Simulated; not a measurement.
# Sb4Ce4Te4, RPBE: a self-consistent calculation at fixed positions

Program: an electronic-structure code (development build), plane waves with its own PAW datasets. The cell is strained, with displaced atoms. It was generated, and needn't be a real material.

## Input

Lengths are in Å, energies in eV and positions fractional. Keys for the starting density, mixing and convergence are left out.

```yaml
crystal:
  lattice:
    - [19.039532, 0.127052, 0.149189]
    - [0.02904, 4.372666, 0.04593]
    - [0.034209, 0.046078, 4.311379]
  atoms:
    - { symbol: Sb, position: [0.500608, 0.749361, 0.228288] }
    - { symbol: Sb, position: [0.994669, 0.255614, 0.734207] }
    - { symbol: Sb, position: [0.999936, 0.743765, 0.254114] }
    - { symbol: Sb, position: [0.504001, 0.267373, 0.753033] }
    - { symbol: Ce, position: [0.358743, 0.243169, 0.25208] }
    - { symbol: Ce, position: [0.136464, 0.755146, 0.767751] }
    - { symbol: Ce, position: [0.86704, 0.245618, 0.217688] }
    - { symbol: Ce, position: [0.64121, 0.744628, 0.71438] }
    - { symbol: Te, position: [0.1829, 0.241274, 0.230135] }
    - { symbol: Te, position: [0.316171, 0.702133, 0.782017] }
    - { symbol: Te, position: [0.684962, 0.250679, 0.256614] }
    - { symbol: Te, position: [0.812497, 0.756407, 0.731287] }
kpoints:
  mp_grid: { grid: [1, 4, 4], shift: [0.5, 0.5, 0.5] }
magnetization:
  spin_polarized: false
scf:
  occupations: { method: methfessel_paxton, width: 0.0411 }
  lower_state_search: "off"
hamiltonian:
  pseudopotentials: { kind: paw }
  xc: rpbe
basis:
  ecutwfc: 420
```

## Result

- Free energy: -80282.1109 eV per cell, -6690.1759 eV per atom (its zero depends on the PAW datasets)
- Energy extrapolated to zero smearing: -80282.1115 eV per cell
- Valence electrons: 172
- k-points at the start of the run: 8
- Spin: not polarised

Electrons near each atom are the smooth valence density's integral over a sphere (radii in Å: Sb 1.40, Ce 1.40, Te 1.40). The spheres may overlap, only waves up to 11 Å⁻¹ are summed, and the values aren't ionic charges.

| Atom | Electrons |
|---|---|
| Sb 1 | 13.10 |
| Sb 2 | 13.14 |
| Sb 3 | 13.13 |
| Sb 4 | 13.10 |
| Ce 5 | 9.30 |
| Ce 6 | 9.29 |
| Ce 7 | 9.30 |
| Ce 8 | 9.30 |
| Te 9 | 14.22 |
| Te 10 | 14.23 |
| Te 11 | 14.21 |
| Te 12 | 14.20 |

Long-wave Fourier components of the smooth valence density, as the integral over the cell of the density times exp(-iG·r), in electrons:

| h k l | d, Å | Re | Im |
|---|---|---|---|
| 1 0 0 | 19.037 | 0.58 | 0.99 |
| 2 0 0 | 9.518 | 8.26 | -0.26 |
| 3 0 0 | 6.346 | 1.35 | 1.56 |
| 4 0 0 | 4.759 | 13.9 | 0.85 |
| 0 1 0 | 4.372 | -4.14 | -0.48 |
| 0 0 1 | 4.310 | 2.93 | -0.25 |
| 1 1 0 | 4.273 | 2.32 | 2.19 |
| 1 -1 0 | 4.249 | 2.90 | 2.95 |
| 1 0 1 | 4.218 | -2.38 | -6.46 |
| 1 0 -1 | 4.190 | -0.16 | -5.62 |
| 2 1 0 | 3.993 | -7.44 | -2.39 |
| 2 -1 0 | 3.953 | 6.59 | -1.93 |
| 2 0 1 | 3.950 | -8.81 | 1.43 |
| 2 0 -1 | 3.904 | 7.27 | 2.35 |

This state isn't known to be the ground state. Spin polarisation was switched off, and a magnetic state may lie much lower.
